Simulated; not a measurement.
# Ga2H2Sr, HSE06 with spin-orbit coupling: a self-consistent calculation at fixed positions

Program: an electronic-structure code (development build), plane waves with its own PAW datasets. The cell matches entry 4123997 of the Crystallography Open Database, at 0.972 times its volume per atom.

## Input

Lengths are in Å, energies in eV and positions fractional. Keys for the starting density, mixing and convergence are left out.

```yaml
crystal:
  lattice:
    - [2.17589, 3.768749, 0.0]
    - [-2.17589, 3.768749, 0.0]
    - [0.0, 0.0, 4.654696]
  atoms:
    - { symbol: Ga, position: [0.3333, 0.3334, 0.4656] }
    - { symbol: Ga, position: [0.6667, 0.6666, 0.5344] }
    - { symbol: H, position: [0.3333, 0.3334, 0.1067] }
    - { symbol: H, position: [0.6667, 0.6666, 0.8933] }
    - { symbol: Sr, position: [0.0, 0.0, 0.0] }
kpoints:
  mp_grid: { grid: [3, 3, 2], shift: [0, 0, 0] }
magnetization:
  noncollinear: true
  spin_orbit: true
scf:
  occupations: { method: fermi_dirac }
hamiltonian:
  pseudopotentials: { kind: paw_fr }
  xc: hse06
basis:
  ecutwfc: 420
```

## Result

The hybrid ran on the mesh above. Its free energy and density were then corrected to a 5×5×4 mesh, by adding the change that a PBE run showed between the two meshes.

- Free energy: -11145.6253 eV per cell, -2229.1251 eV per atom (its zero depends on the PAW datasets)
- Valence electrons: 38
- k-points at the start of the run: 8
- Spin: spinor wavefunctions, with every site's spin moment under 0.01 μB

Electrons near each atom are the smooth valence density's integral over a sphere (radii in Å: Ga 1.40, H 0.66, Sr 1.40). The spheres may overlap, only waves up to 11 Å⁻¹ are summed, and the values aren't ionic charges.

| Atom | Electrons |
|---|---|
| Ga 1 | 12.31 |
| Ga 2 | 12.31 |
| H 3 | 0.68 |
| H 4 | 0.68 |
| Sr 5 | 8.01 |

Long-wave Fourier components of the smooth valence density, as its integral over the cell times exp(-iG·r), in electrons:

| h k l | d, Å | Re | Im |
|---|---|---|---|
| 0 0 1 | 4.655 | -13.3 | 0.00 |
| 0 1 0 | 3.769 | -5.20 | 0.00 |
| 1 1 0 | 3.769 | -5.19 | 0.00 |
| 1 0 0 | 3.769 | -5.19 | 0.00 |
| 0 1 1 | 2.929 | 8.58 | 0.00 |
| 0 1 -1 | 2.929 | 16.8 | 0.00 |
| 1 0 1 | 2.929 | 8.58 | 0.00 |
| 1 0 -1 | 2.929 | 16.8 | 0.00 |
| 1 1 1 | 2.929 | 16.8 | 0.00 |
| 1 1 -1 | 2.929 | 8.58 | 0.00 |
| 0 0 2 | 2.327 | 17.7 | 0.00 |
| 1 2 0 | 2.176 | 18.5 | 0.00 |
| 1 -1 0 | 2.176 | 18.5 | 0.00 |
| 2 1 0 | 2.176 | 18.5 | 0.00 |

This state isn't known to be the ground state.
